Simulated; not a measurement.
# La2O6, a composed functional: a self-consistent calculation at fixed positions

Program: an electronic-structure code (development build), plane waves with its own PAW datasets. The cell is a known structure type with other elements put in, at an estimated volume. It was generated, and needn't be a real material.

## Input

Lengths are in Å, energies in eV and positions fractional. Keys for the starting density, mixing and convergence are left out.

```yaml
crystal:
  lattice:
    - [1.96878, 3.410023, 0.0]
    - [-1.96878, 3.410023, 0.0]
    - [0.0, 0.0, 6.98091]
  atoms:
    - { symbol: La, position: [0.33333, 0.33334, 0.25] }
    - { symbol: La, position: [0.66666, 0.66667, 0.75] }
    - { symbol: O, position: [0.0, 0.0, 0.25] }
    - { symbol: O, position: [0.0, 0.0, 0.75] }
    - { symbol: O, position: [0.33333, 0.33334, 0.57] }
    - { symbol: O, position: [0.66666, 0.66667, 0.07] }
    - { symbol: O, position: [0.33333, 0.33334, 0.93] }
    - { symbol: O, position: [0.66667, 0.66667, 0.43] }
kpoints:
  mp_grid: { grid: [5, 5, 3], shift: [0.0, 0.0, 0.5] }
magnetization:
  spin_polarized: false
scf:
  occupations: { method: fermi_dirac }
  lower_state_search: "off"
hamiltonian:
  pseudopotentials: { kind: paw }
  xc: { exchange: pbe, correlation: lda }
basis:
  ecutwfc: 420
```

## Result

- Free energy: -16075.4439 eV per cell, -2009.4305 eV per atom (its zero depends on the PAW datasets)
- Energy extrapolated to zero smearing: -16075.2413 eV per cell
- Valence electrons: 58
- k-points at the start of the run: 10
- Spin: not polarised

Electrons near each atom are the smooth valence density's integral over a sphere (radii in Å: La 1.40, O 0.95). The spheres may overlap, only waves up to 11 Å⁻¹ are summed, and the values aren't ionic charges.

| Atom | Electrons |
|---|---|
| La 1 | 8.54 |
| La 2 | 8.54 |
| O 3 | 5.61 |
| O 4 | 5.61 |
| O 5 | 5.49 |
| O 6 | 5.49 |
| O 7 | 5.49 |
| O 8 | 5.49 |

Long-wave Fourier components of the smooth valence density, as its integral over the cell times exp(-iG·r), in electrons:

| h k l | d, Å | Re | Im |
|---|---|---|---|
| 0 0 2 | 3.490 | -7.73 | 0.00 |
| 0 1 0 | 3.410 | -4.86 | 0.00 |
| 1 1 0 | 3.410 | -4.86 | 0.00 |
| 1 0 0 | 3.410 | -4.86 | 0.00 |
| 0 1 1 | 3.064 | -0.77 | 0.00 |
| 0 1 -1 | 3.064 | 0.77 | 0.00 |
| 1 1 1 | 3.064 | 0.77 | 0.00 |
| 1 1 -1 | 3.064 | -0.77 | 0.00 |
| 1 0 1 | 3.064 | -0.77 | 0.00 |
| 1 0 -1 | 3.064 | 0.77 | 0.00 |
| 0 1 2 | 2.439 | -9.68 | 0.00 |
| 0 1 -2 | 2.439 | -9.68 | 0.00 |
| 1 0 2 | 2.439 | -9.68 | 0.00 |
| 1 0 -2 | 2.439 | -9.68 | 0.00 |

This state isn't known to be the ground state.
